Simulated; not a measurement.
# CdGeNa2S4, r2SCAN: a self-consistent calculation at fixed positions

Program: an electronic-structure code (development build), plane waves with its own PAW datasets. The cell is a known structure type with other elements put in, then strained and with its atoms displaced. It was generated, and needn't be a real material.

## Input

Lengths are in Å, energies in eV and positions fractional. Keys for the starting density, mixing and convergence are left out.

```yaml
crystal:
  lattice:
    - [4.506035, 4.377338, 0.064704]
    - [4.666337, -4.535274, 0.085241]
    - [4.517668, -0.068896, -4.532563]
  atoms:
    - { symbol: Cd, position: [0.000281, 0.985293, 0.517259] }
    - { symbol: Ge, position: [0.250906, 0.750918, 0.006772] }
    - { symbol: Na, position: [0.807411, 0.198269, 0.991349] }
    - { symbol: Na, position: [0.54612, 0.467225, 0.498688] }
    - { symbol: S, position: [0.611637, 0.843179, 0.988637] }
    - { symbol: S, position: [0.158748, 0.398298, 0.022455] }
    - { symbol: S, position: [0.338924, 0.08992, 0.558996] }
    - { symbol: S, position: [0.915234, 0.670091, 0.436863] }
kpoints:
  mp_grid: { grid: [4, 4, 4], shift: [0.5, 0.0, 0.0] }
magnetization:
  spin_polarized: false
scf:
  occupations: { method: fermi_dirac }
  lower_state_search: "off"
hamiltonian:
  pseudopotentials: { kind: paw }
  xc: r2scan
basis:
  ecutwfc: 500
```

## Result

- Free energy: -19178.5455 eV per cell, -2397.3182 eV per atom (its zero depends on the PAW datasets)
- Energy extrapolated to zero smearing: -19178.5455 eV per cell
- Valence electrons: 76
- k-points at the start of the run: 32
- Spin: not polarised

Electrons near each atom are the smooth valence density's integral over a sphere (radii in Å: Cd 1.40, Ge 1.40, Na 1.40, S 1.32). The spheres may overlap, only waves up to 11 Å⁻¹ are summed, and the values aren't ionic charges.

| Atom | Electrons |
|---|---|
| Cd 1 | 18.83 |
| Ge 2 | 13.03 |
| Na 3 | 8.22 |
| Na 4 | 8.42 |
| S 5 | 5.40 |
| S 6 | 5.33 |
| S 7 | 5.36 |
| S 8 | 5.39 |

Long-wave Fourier components of the smooth valence density, as its integral over the cell times exp(-iG·r), in electrons:

| h k l | d, Å | Re | Im |
|---|---|---|---|
| 0 1 0 | 5.376 | 12.6 | 7.26 |
| 0 1 1 | 5.252 | -6.94 | 9.26 |
| 1 0 0 | 5.234 | 12.8 | -4.89 |
| 1 0 1 | 5.144 | -8.50 | -7.10 |
| 0 0 1 | 4.606 | -4.47 | 1.24 |
| 1 1 1 | 4.582 | -4.41 | 0.70 |
| 1 -1 0 | 4.454 | 6.61 | -0.35 |
| 1 1 0 | 3.300 | 26.6 | 0.81 |
| 0 2 1 | 3.252 | -35.3 | 3.65 |
| 1 -1 1 | 3.208 | -34.6 | 21.8 |
| 1 1 2 | 3.199 | 26.6 | -2.05 |
| 1 -1 -1 | 3.196 | -34.5 | 18.6 |
| 2 0 1 | 3.139 | -35.4 | -0.95 |
| 1 2 1 | 2.810 | -0.56 | 2.16 |

This state isn't known to be the ground state.
